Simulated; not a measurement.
# F6AuZn, r2SCAN: a self-consistent calculation at fixed positions

Program: an electronic-structure code (development build), plane waves with its own PAW datasets. The cell is a known structure type with other elements put in, then strained and with its atoms displaced. It was generated, and needn't be a real material.

## Input

Lengths are in Å, energies in eV and positions fractional. Keys for the starting density, mixing and convergence are left out.

```yaml
crystal:
  lattice:
    - [2.545275, 4.31029, 0.077097]
    - [-2.595796, 4.339459, -0.097045]
    - [0.177379, -2.893867, 4.650225]
  atoms:
    - { symbol: F, position: [0.247666, 0.622515, 0.788725] }
    - { symbol: F, position: [0.8909, 0.250854, 0.762826] }
    - { symbol: F, position: [0.622034, 0.912554, 0.777425] }
    - { symbol: F, position: [0.737543, 0.374305, 0.195468] }
    - { symbol: F, position: [0.069385, 0.769881, 0.222622] }
    - { symbol: F, position: [0.36392, 0.104272, 0.239207] }
    - { symbol: Au, position: [0.996238, 0.984201, 0.970341] }
    - { symbol: Zn, position: [0.485184, 0.509592, 0.493099] }
kpoints:
  mp_grid: { grid: [4, 4, 4], shift: [0.5, 0.5, 0.5] }
magnetization:
  spin_polarized: false
scf:
  occupations: { method: fermi_dirac, width: 0.0124 }
  lower_state_search: "off"
hamiltonian:
  pseudopotentials: { kind: paw }
  xc: r2scan
basis:
  ecutwfc: 500
```

## Result

- Free energy: -21340.8540 eV per cell, -2667.6067 eV per atom (its zero depends on the PAW datasets)
- Energy extrapolated to zero smearing: -21340.8537 eV per cell
- Valence electrons: 73
- k-points at the start of the run: 32
- Spin: not polarised

Electrons near each atom are the smooth valence density's integral over a sphere (radii in Å: F 0.96, Au 1.40, Zn 1.40). The spheres may overlap, only waves up to 11 Å⁻¹ are summed, and the values aren't ionic charges.

| Atom | Electrons |
|---|---|
| F 1 | 6.89 |
| F 2 | 6.75 |
| F 3 | 6.81 |
| F 4 | 6.75 |
| F 5 | 6.72 |
| F 6 | 6.75 |
| Au 7 | 19.21 |
| Zn 8 | 11.01 |

Long-wave Fourier components of the smooth valence density, as its integral over the cell times exp(-iG·r), in electrons:

| h k l | d, Å | Re | Im |
|---|---|---|---|
| 0 0 1 | 4.636 | 11.5 | 2.40 |
| 1 0 0 | 4.257 | 6.27 | 0.39 |
| 0 1 0 | 4.153 | 6.71 | 1.24 |
| 1 1 -1 | 4.134 | 7.19 | -0.80 |
| 0 1 -1 | 3.848 | 24.3 | -1.03 |
| 1 1 0 | 3.666 | 25.9 | 2.88 |
| 1 0 -1 | 3.622 | 25.5 | -0.31 |
| 1 0 1 | 2.804 | 15.5 | 3.63 |
| 1 1 -2 | 2.715 | 18.0 | -1.68 |
| 0 1 1 | 2.659 | 14.2 | 2.55 |
| 1 -1 0 | 2.566 | 4.56 | -0.86 |
| 1 2 -1 | 2.526 | 2.77 | 0.18 |
| 2 1 -1 | 2.502 | 2.00 | -1.06 |
| 0 1 -2 | 2.424 | 1.55 | -2.11 |

This state isn't known to be the ground state.
